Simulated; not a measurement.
# Mn2Br6Rb2, PBEsol: a self-consistent calculation at fixed positions

Program: an electronic-structure code (development build), plane waves with its own PAW datasets. The cell is strained, with displaced atoms. It was generated, and needn't be a real material.

## Input

Lengths are in Å, energies in eV and positions fractional. Keys for the starting density, mixing and convergence are left out.

```yaml
crystal:
  lattice:
    - [3.760413, 6.644695, 0.080218]
    - [-3.961335, 6.760697, -0.056578]
    - [0.114901, 0.011464, 6.061269]
  atoms:
    - { symbol: Mn, position: [0.034683, 0.982633, 0.03586] }
    - { symbol: Mn, position: [0.032727, 0.970575, 0.521495] }
    - { symbol: Br, position: [0.149992, 0.165876, 0.230756] }
    - { symbol: Br, position: [0.783249, 0.393013, 0.795326] }
    - { symbol: Br, position: [0.701691, 0.170208, 0.21871] }
    - { symbol: Br, position: [0.829619, 0.806786, 0.722307] }
    - { symbol: Br, position: [0.161719, 0.659803, 0.284734] }
    - { symbol: Br, position: [0.362404, 0.836338, 0.780841] }
    - { symbol: Rb, position: [0.289213, 0.350408, 0.766206] }
    - { symbol: Rb, position: [0.730052, 0.638013, 0.303286] }
kpoints:
  mp_grid: { grid: [3, 3, 3], shift: [0.0, 0.0, 0.0] }
magnetization:
  spin_polarized: false
scf:
  occupations: { method: fermi_dirac }
  lower_state_search: "off"
hamiltonian:
  pseudopotentials: { kind: paw }
  xc: pbesol
basis:
  ecutwfc: 420
```

## Result

- Free energy: -30595.1871 eV per cell, -3059.5187 eV per atom (its zero depends on the PAW datasets)
- Energy extrapolated to zero smearing: -30594.8964 eV per cell
- Valence electrons: 90
- k-points at the start of the run: 14
- Spin: not polarised

Electrons near each atom are the smooth valence density's integral over a sphere (radii in Å: Mn 1.40, Br 1.40, Rb 1.40). The spheres may overlap, only waves up to 11 Å⁻¹ are summed, and the values aren't ionic charges.

| Atom | Electrons |
|---|---|
| Mn 1 | 14.23 |
| Mn 2 | 13.95 |
| Br 3 | 6.12 |
| Br 4 | 5.99 |
| Br 5 | 6.05 |
| Br 6 | 6.03 |
| Br 7 | 6.06 |
| Br 8 | 6.02 |
| Rb 9 | 7.42 |
| Rb 10 | 7.45 |

Long-wave Fourier components of the smooth valence density, as its integral over the cell times exp(-iG·r), in electrons:

| h k l | d, Å | Re | Im |
|---|---|---|---|
| 0 1 0 | 6.775 | 21.1 | 5.33 |
| 1 1 0 | 6.700 | 22.6 | -3.85 |
| 1 0 0 | 6.601 | 29.1 | -3.07 |
| 0 0 1 | 6.058 | 0.45 | -0.87 |
| 0 1 -1 | 4.585 | 1.86 | -3.37 |
| 1 0 1 | 4.540 | 1.58 | -6.99 |
| 1 1 1 | 4.504 | 1.15 | -6.61 |
| 1 1 -1 | 4.484 | 3.02 | 1.38 |
| 0 1 1 | 4.450 | 0.80 | -8.65 |
| 1 0 -1 | 4.390 | -4.22 | 3.85 |
| 1 2 0 | 3.917 | 26.2 | -0.53 |
| 1 -1 0 | 3.858 | 24.1 | -10.6 |
| 2 1 0 | 3.816 | 24.1 | -4.20 |
| 0 2 0 | 3.388 | 10.5 | 5.88 |

This state isn't known to be the ground state.
